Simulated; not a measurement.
# O9Li2La, PBE: a self-consistent calculation at fixed positions

Program: an electronic-structure code (development build), plane waves with its own PAW datasets. The cell is a known structure type with other elements put in, then strained and with its atoms displaced. It was generated, and needn't be a real material.

## Input

Lengths are in Å, energies in eV and positions fractional. Keys for the starting density, mixing and convergence are left out.

```yaml
crystal:
  lattice:
    - [-0.000249, 3.785762, -0.009706]
    - [3.862054, -0.000249, 0.018224]
    - [1.886586, 1.916358, -9.333992]
  atoms:
    - { symbol: O, position: [0.28222, 0.308711, 0.429657] }
    - { symbol: O, position: [0.720985, 0.707317, 0.576249] }
    - { symbol: O, position: [0.492962, 0.506123, 0.000486] }
    - { symbol: Li, position: [0.759738, 0.240396, 0.496863] }
    - { symbol: Li, position: [0.259582, 0.754542, 0.49643] }
    - { symbol: O, position: [0.599793, 0.092361, 0.800026] }
    - { symbol: O, position: [0.091757, 0.602343, 0.797915] }
    - { symbol: O, position: [0.405604, 0.904555, 0.194243] }
    - { symbol: O, position: [0.90658, 0.378812, 0.194656] }
    - { symbol: O, position: [0.382516, 0.386109, 0.233947] }
    - { symbol: O, position: [0.622877, 0.598868, 0.776853] }
    - { symbol: La, position: [0.995998, 0.004698, 0.005502] }
kpoints:
  mp_grid: { grid: [5, 5, 2], shift: [0.0, 0.5, 0.0] }
magnetization:
  spin_polarized: false
scf:
  occupations: { method: fermi_dirac, width: 0.0797 }
  lower_state_search: "off"
hamiltonian:
  pseudopotentials: { kind: paw }
  xc: pbe
basis:
  ecutwfc: 420
```

## Result

- Free energy: -11747.2950 eV per cell, -978.9413 eV per atom (its zero depends on the PAW datasets)
- Energy extrapolated to zero smearing: -11747.1923 eV per cell
- Valence electrons: 71
- k-points at the start of the run: 26
- Spin: not polarised

Electrons near each atom are the smooth valence density's integral over a sphere (radii in Å: O 0.95, Li 1.40, La 1.40). The spheres may overlap, only waves up to 11 Å⁻¹ are summed, and the values aren't ionic charges.

| Atom | Electrons |
|---|---|
| O 1 | 5.43 |
| O 2 | 5.41 |
| O 3 | 5.41 |
| Li 4 | 3.29 |
| Li 5 | 3.30 |
| O 6 | 5.31 |
| O 7 | 5.30 |
| O 8 | 5.34 |
| O 9 | 5.33 |
| O 10 | 5.14 |
| O 11 | 5.15 |
| La 12 | 8.12 |

Long-wave Fourier components of the smooth valence density, as its integral over the cell times exp(-iG·r), in electrons:

| h k l | d, Å | Re | Im |
|---|---|---|---|
| 0 0 1 | 9.338 | 8.52 | -0.17 |
| 0 0 2 | 4.669 | -3.26 | -0.63 |
| 0 1 0 | 3.789 | -8.86 | -0.53 |
| 0 1 1 | 3.775 | -8.13 | -0.60 |
| 1 0 1 | 3.714 | -9.45 | 0.39 |
| 1 0 0 | 3.707 | -7.91 | 0.22 |
| 0 1 -1 | 3.296 | 11.8 | 0.46 |
| 0 1 2 | 3.268 | 9.55 | -0.74 |
| 1 0 2 | 3.242 | 10.2 | -1.15 |
| 1 0 -1 | 3.227 | 10.6 | 0.16 |
| 0 0 3 | 3.113 | -14.8 | -1.16 |
| 1 -1 0 | 2.704 | 3.34 | 1.29 |
| 1 1 1 | 2.703 | 3.38 | -1.49 |
| 0 1 -2 | 2.698 | -1.59 | 1.51 |

This state isn't known to be the ground state.
